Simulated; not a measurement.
# Ni4P4S4La2Pb6, PBE: a self-consistent calculation at fixed positions

Program: an electronic-structure code (development build), plane waves with its own PAW datasets. The cell is a stack of two films. It was generated, and needn't be a real material.

## Input

Lengths are in Å, energies in eV and positions fractional. Keys for the starting density, mixing and convergence are left out.

```yaml
crystal:
  lattice:
    - [5.031791, -0.078761, 0.017964]
    - [-0.078761, 5.097521, -0.004278]
    - [0.054604, -0.013005, 15.677405]
  atoms:
    - { symbol: Ni, position: [0.962348, 0.941142, 0.105537] }
    - { symbol: Ni, position: [0.923907, 0.405403, 0.293753] }
    - { symbol: Ni, position: [0.438133, 0.919741, 0.284955] }
    - { symbol: Ni, position: [0.414263, 0.418031, 0.112872] }
    - { symbol: P, position: [0.553016, 0.559201, 0.328408] }
    - { symbol: P, position: [0.283289, 0.001015, 0.059238] }
    - { symbol: P, position: [0.835145, 0.266965, 0.131264] }
    - { symbol: P, position: [0.025028, 0.825395, 0.262506] }
    - { symbol: S, position: [0.340757, 0.288333, 0.252297] }
    - { symbol: S, position: [0.516556, 0.809304, 0.14566] }
    - { symbol: S, position: [0.999196, 0.547425, 0.045859] }
    - { symbol: S, position: [0.834929, 0.012812, 0.343224] }
    - { symbol: La, position: [0.508233, 0.924336, 0.624018] }
    - { symbol: La, position: [0.497417, 0.873926, 0.908152] }
    - { symbol: Pb, position: [0.99683, 0.905751, 0.494377] }
    - { symbol: Pb, position: [0.995062, 0.904554, 0.773184] }
    - { symbol: Pb, position: [0.029188, 0.404906, 0.632899] }
    - { symbol: Pb, position: [0.016046, 0.400827, 0.904454] }
    - { symbol: Pb, position: [0.511676, 0.448878, 0.495496] }
    - { symbol: Pb, position: [0.472089, 0.423206, 0.775089] }
kpoints:
  mp_grid: { grid: [4, 4, 2], shift: [0.0, 0.0, 0.0] }
magnetization:
  spin_polarized: false
scf:
  occupations: { method: fermi_dirac }
  lower_state_search: "off"
hamiltonian:
  pseudopotentials: { kind: paw }
  xc: pbe
basis:
  ecutwfc: 420
```

## Result

- Free energy: -113927.2092 eV per cell, -5696.3605 eV per atom (its zero depends on the PAW datasets)
- Energy extrapolated to zero smearing: -113927.0516 eV per cell
- Valence electrons: 222
- k-points at the start of the run: 20
- Spin: not polarised

Electrons near each atom are the smooth valence density's integral over a sphere (radii in Å: Ni 1.38, P 1.39, S 1.32, La 1.40, Pb 1.40). The spheres may overlap, only waves up to 11 Å⁻¹ are summed, and the values aren't ionic charges.

| Atom | Electrons |
|---|---|
| Ni 1 | 19.08 |
| Ni 2 | 18.21 |
| Ni 3 | 18.73 |
| Ni 4 | 18.07 |
| P 5 | 5.24 |
| P 6 | 6.10 |
| P 7 | 5.54 |
| P 8 | 5.37 |
| S 9 | 5.83 |
| S 10 | 5.76 |
| S 11 | 5.74 |
| S 12 | 5.98 |
| La 13 | 8.29 |
| La 14 | 8.30 |
| Pb 15 | 12.08 |
| Pb 16 | 12.11 |
| Pb 17 | 12.08 |
| Pb 18 | 12.22 |
| Pb 19 | 12.09 |
| Pb 20 | 12.13 |

Long-wave Fourier components of the smooth valence density, as its integral over the cell times exp(-iG·r), in electrons:

| h k l | d, Å | Re | Im |
|---|---|---|---|
| 0 0 1 | 15.677 | 10.1 | -31.3 |
| 0 0 2 | 7.838 | -23.3 | -15.8 |
| 0 0 3 | 5.226 | -8.17 | 0.27 |
| 0 1 0 | 5.096 | -4.11 | -1.87 |
| 1 0 0 | 5.030 | 9.26 | -5.89 |
| 0 1 -1 | 4.848 | 0.26 | 6.68 |
| 0 1 1 | 4.844 | 0.17 | -9.86 |
| 1 0 1 | 4.799 | 6.67 | -2.11 |
| 1 0 -1 | 4.780 | 1.34 | -14.7 |
| 0 1 -2 | 4.275 | -0.03 | 5.91 |
| 0 1 2 | 4.269 | -4.71 | 0.95 |
| 1 0 2 | 4.247 | -2.03 | 0.39 |
| 1 0 -2 | 4.220 | 14.6 | 0.37 |
| 0 0 4 | 3.919 | -4.49 | -43.0 |

This state isn't known to be the ground state.
